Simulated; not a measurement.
# Sr4Zn4As6, PBE: a self-consistent calculation at fixed positions

Program: an electronic-structure code (development build), plane waves with its own PAW datasets. The cell is strained, with displaced atoms. It was generated, and needn't be a real material.

## Input

Lengths are in Å, energies in eV and positions fractional. Keys for the starting density, mixing and convergence are left out.

```yaml
crystal:
  lattice:
    - [-0.078309, 4.468005, 0.016507]
    - [8.325433, -2.382473, -0.039714]
    - [-1.058088, 2.215716, -9.764978]
  atoms:
    - { symbol: Sr, position: [0.258503, 0.866607, 0.330827] }
    - { symbol: Sr, position: [0.731577, 0.133996, 0.663311] }
    - { symbol: Sr, position: [0.382489, 0.735775, 0.952463] }
    - { symbol: Sr, position: [0.602904, 0.265933, 0.049947] }
    - { symbol: Zn, position: [0.036814, 0.758622, 0.686637] }
    - { symbol: Zn, position: [0.960516, 0.240094, 0.31524] }
    - { symbol: Zn, position: [0.420033, 0.472489, 0.649149] }
    - { symbol: Zn, position: [0.588207, 0.53157, 0.349327] }
    - { symbol: As, position: [0.073993, 0.02618, 0.878457] }
    - { symbol: As, position: [0.916938, 0.974731, 0.120196] }
    - { symbol: As, position: [0.148667, 0.502015, 0.202361] }
    - { symbol: As, position: [0.855303, 0.495106, 0.799062] }
    - { symbol: As, position: [0.390163, 0.235816, 0.457954] }
    - { symbol: As, position: [0.605402, 0.763128, 0.542923] }
kpoints:
  mp_grid: { grid: [4, 3, 2], shift: [0.0, 0.5, 0.0] }
magnetization:
  spin_polarized: false
scf:
  occupations: { method: fermi_dirac, width: 0.103 }
  lower_state_search: "off"
hamiltonian:
  pseudopotentials: { kind: paw }
  xc: pbe
basis:
  ecutwfc: 420
```

## Result

- Free energy: -56600.5716 eV per cell, -4042.8980 eV per atom (its zero depends on the PAW datasets)
- Energy extrapolated to zero smearing: -56600.5521 eV per cell
- Valence electrons: 178
- k-points at the start of the run: 14
- Spin: not polarised

Electrons near each atom are the smooth valence density's integral over a sphere (radii in Å: Sr 1.40, Zn 1.40, As 1.40). The spheres may overlap, only waves up to 11 Å⁻¹ are summed, and the values aren't ionic charges.

| Atom | Electrons |
|---|---|
| Sr 1 | 8.04 |
| Sr 2 | 8.04 |
| Sr 3 | 7.99 |
| Sr 4 | 8.00 |
| Zn 5 | 11.16 |
| Zn 6 | 11.17 |
| Zn 7 | 11.13 |
| Zn 8 | 11.13 |
| As 9 | 14.06 |
| As 10 | 14.08 |
| As 11 | 14.11 |
| As 12 | 14.09 |
| As 13 | 14.11 |
| As 14 | 14.11 |

Long-wave Fourier components of the smooth valence density, as its integral over the cell times exp(-iG·r), in electrons:

| h k l | d, Å | Re | Im |
|---|---|---|---|
| 0 0 1 | 9.777 | -12.7 | -0.18 |
| 0 1 0 | 8.241 | -8.91 | -0.06 |
| 0 1 -1 | 6.637 | 29.2 | 0.16 |
| 0 1 1 | 6.012 | -0.41 | 0.06 |
| 0 0 2 | 4.888 | -13.7 | -0.24 |
| 0 1 -2 | 4.402 | 11.5 | -0.25 |
| 1 -1 1 | 4.264 | 8.71 | -0.13 |
| 1 -1 0 | 4.229 | 18.8 | 0.22 |
| 1 0 0 | 4.202 | 8.34 | 0.27 |
| 1 0 1 | 4.145 | 20.8 | 0.00 |
| 0 2 0 | 4.120 | 8.29 | -0.33 |
| 0 1 2 | 4.031 | 34.2 | -0.37 |
| 0 2 -1 | 3.941 | 25.5 | 0.83 |
| 0 2 1 | 3.668 | 37.0 | 0.81 |

This state isn't known to be the ground state.
